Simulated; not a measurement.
# La4N4, PBE: a self-consistent calculation at fixed positions

Program: an electronic-structure code (development build), plane waves with its own PAW datasets. The cell is strained, with displaced atoms. It was generated, and needn't be a real material.

## Input

Lengths are in Å, energies in eV and positions fractional. Keys for the starting density, mixing and convergence are left out.

```yaml
crystal:
  lattice:
    - [-2.648223, 5.385041, 2.626267]
    - [2.682575, -2.75312, 5.408084]
    - [2.656213, 2.702564, -0.012097]
  atoms:
    - { symbol: La, position: [0.98758, 0.979622, 0.150909] }
    - { symbol: La, position: [0.988339, 0.482759, 0.570593] }
    - { symbol: La, position: [0.485224, 0.725071, 0.705364] }
    - { symbol: La, position: [0.504968, 0.309064, 0.310921] }
    - { symbol: "N", position: [0.19471, 0.358675, 0.9149] }
    - { symbol: "N", position: [0.306883, 0.87078, 0.400731] }
    - { symbol: "N", position: [0.68031, 0.135332, 0.639147] }
    - { symbol: "N", position: [0.734858, 0.69457, 0.130554] }
kpoints:
  mp_grid: { grid: [3, 3, 5], shift: [0.5, 0.0, 0.5] }
magnetization:
  spin_polarized: false
scf:
  occupations: { method: fermi_dirac }
  lower_state_search: "off"
hamiltonian:
  pseudopotentials: { kind: paw }
  xc: pbe
basis:
  ecutwfc: 420
```

## Result

- Free energy: -26543.8209 eV per cell, -3317.9776 eV per atom (its zero depends on the PAW datasets)
- Energy extrapolated to zero smearing: -26543.8156 eV per cell
- Valence electrons: 64
- k-points at the start of the run: 23
- Spin: not polarised

Electrons near each atom are the smooth valence density's integral over a sphere (radii in Å: La 1.40, N 1.02). The spheres may overlap, only waves up to 11 Å⁻¹ are summed, and the values aren't ionic charges.

| Atom | Electrons |
|---|---|
| La 1 | 8.28 |
| La 2 | 8.28 |
| La 3 | 8.49 |
| La 4 | 8.30 |
| N 5 | 4.73 |
| N 6 | 4.69 |
| N 7 | 4.66 |
| N 8 | 4.81 |

Long-wave Fourier components of the smooth valence density, as its integral over the cell times exp(-iG·r), in electrons:

| h k l | d, Å | Re | Im |
|---|---|---|---|
| 0 1 0 | 6.524 | -2.60 | 1.37 |
| 1 0 0 | 6.141 | -2.61 | 0.84 |
| 1 -1 0 | 4.942 | 0.99 | 2.62 |
| 1 1 0 | 4.114 | -0.43 | -0.58 |
| 1 0 1 | 3.631 | 5.70 | -1.58 |
| 0 0 1 | 3.610 | -4.78 | -1.98 |
| 1 -1 1 | 3.266 | 2.81 | -6.62 |
| 0 2 0 | 3.262 | -3.30 | 5.12 |
| 0 1 1 | 3.215 | 1.20 | -4.05 |
| 1 -2 0 | 3.126 | 3.93 | -3.64 |
| 0 1 -1 | 3.105 | 0.33 | 5.01 |
| 1 1 1 | 3.087 | 0.28 | -3.49 |
| 2 0 0 | 3.071 | 5.32 | -1.61 |
| 2 -1 0 | 2.996 | 3.24 | 2.62 |

This state isn't known to be the ground state.
